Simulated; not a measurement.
# Cs4Au4, PBE: a self-consistent calculation at fixed positions

Program: an electronic-structure code (development build), plane waves with its own PAW datasets. The cell is disordered. It was generated, and needn't be a real material.

## Input

Lengths are in Å, energies in eV and positions fractional. Keys for the starting density, mixing and convergence are left out.

```yaml
crystal:
  lattice:
    - [7.344828, 0.158552, -1.59816]
    - [-0.642486, 6.674948, -0.220364]
    - [-1.6837, -1.111784, 7.347222]
  atoms:
    - { symbol: Cs, position: [0.440716, 0.035544, 0.601393] }
    - { symbol: Cs, position: [0.828726, 0.606511, 0.868508] }
    - { symbol: Cs, position: [0.109189, 0.165067, 0.067498] }
    - { symbol: Cs, position: [0.614673, 0.961346, 0.163949] }
    - { symbol: Au, position: [0.983434, 0.838102, 0.57954] }
    - { symbol: Au, position: [0.396041, 0.518923, 0.46837] }
    - { symbol: Au, position: [0.942175, 0.247186, 0.595946] }
    - { symbol: Au, position: [0.408655, 0.448118, 0.909366] }
kpoints:
  mp_grid: { grid: [3, 3, 3], shift: [0.5, 0.0, 0.5] }
magnetization:
  spin_polarized: false
scf:
  occupations: { method: fermi_dirac, width: 0.0101 }
  lower_state_search: "off"
hamiltonian:
  pseudopotentials: { kind: paw }
  xc: pbe
basis:
  ecutwfc: 420
```

## Result

- Free energy: -75280.1652 eV per cell, -9410.0207 eV per atom (its zero depends on the PAW datasets)
- Energy extrapolated to zero smearing: -75280.1652 eV per cell
- Valence electrons: 112
- k-points at the start of the run: 14
- Spin: not polarised

Electrons near each atom are the smooth valence density's integral over a sphere (radii in Å: Cs 1.40, Au 1.40). The spheres may overlap, only waves up to 11 Å⁻¹ are summed, and the values aren't ionic charges.

| Atom | Electrons |
|---|---|
| Cs 1 | 6.69 |
| Cs 2 | 6.70 |
| Cs 3 | 6.70 |
| Cs 4 | 6.69 |
| Au 5 | 17.76 |
| Au 6 | 17.76 |
| Au 7 | 17.77 |
| Au 8 | 17.73 |

Long-wave Fourier components of the smooth valence density, as its integral over the cell times exp(-iG·r), in electrons:

| h k l | d, Å | Re | Im |
|---|---|---|---|
| 0 0 1 | 6.757 | -23.1 | 24.5 |
| 1 0 0 | 6.735 | 2.03 | -8.16 |
| 0 1 0 | 6.556 | -13.0 | -7.55 |
| 1 0 -1 | 6.377 | -15.5 | -12.9 |
| 0 1 -1 | 5.270 | -9.96 | 1.53 |
| 1 -1 0 | 5.087 | 29.8 | 15.2 |
| 1 1 -1 | 4.696 | -16.5 | -9.08 |
| 1 -1 -1 | 4.456 | -2.72 | -11.7 |
| 1 1 0 | 4.386 | 19.6 | 13.7 |
| 0 1 1 | 4.290 | -3.35 | -10.7 |
| 1 0 1 | 3.974 | -17.9 | 10.3 |
| 1 -1 1 | 3.760 | 10.2 | -0.12 |
| 1 0 -2 | 3.755 | -11.9 | 20.1 |
| 2 0 -1 | 3.743 | -1.54 | -32.7 |

This state isn't known to be the ground state.
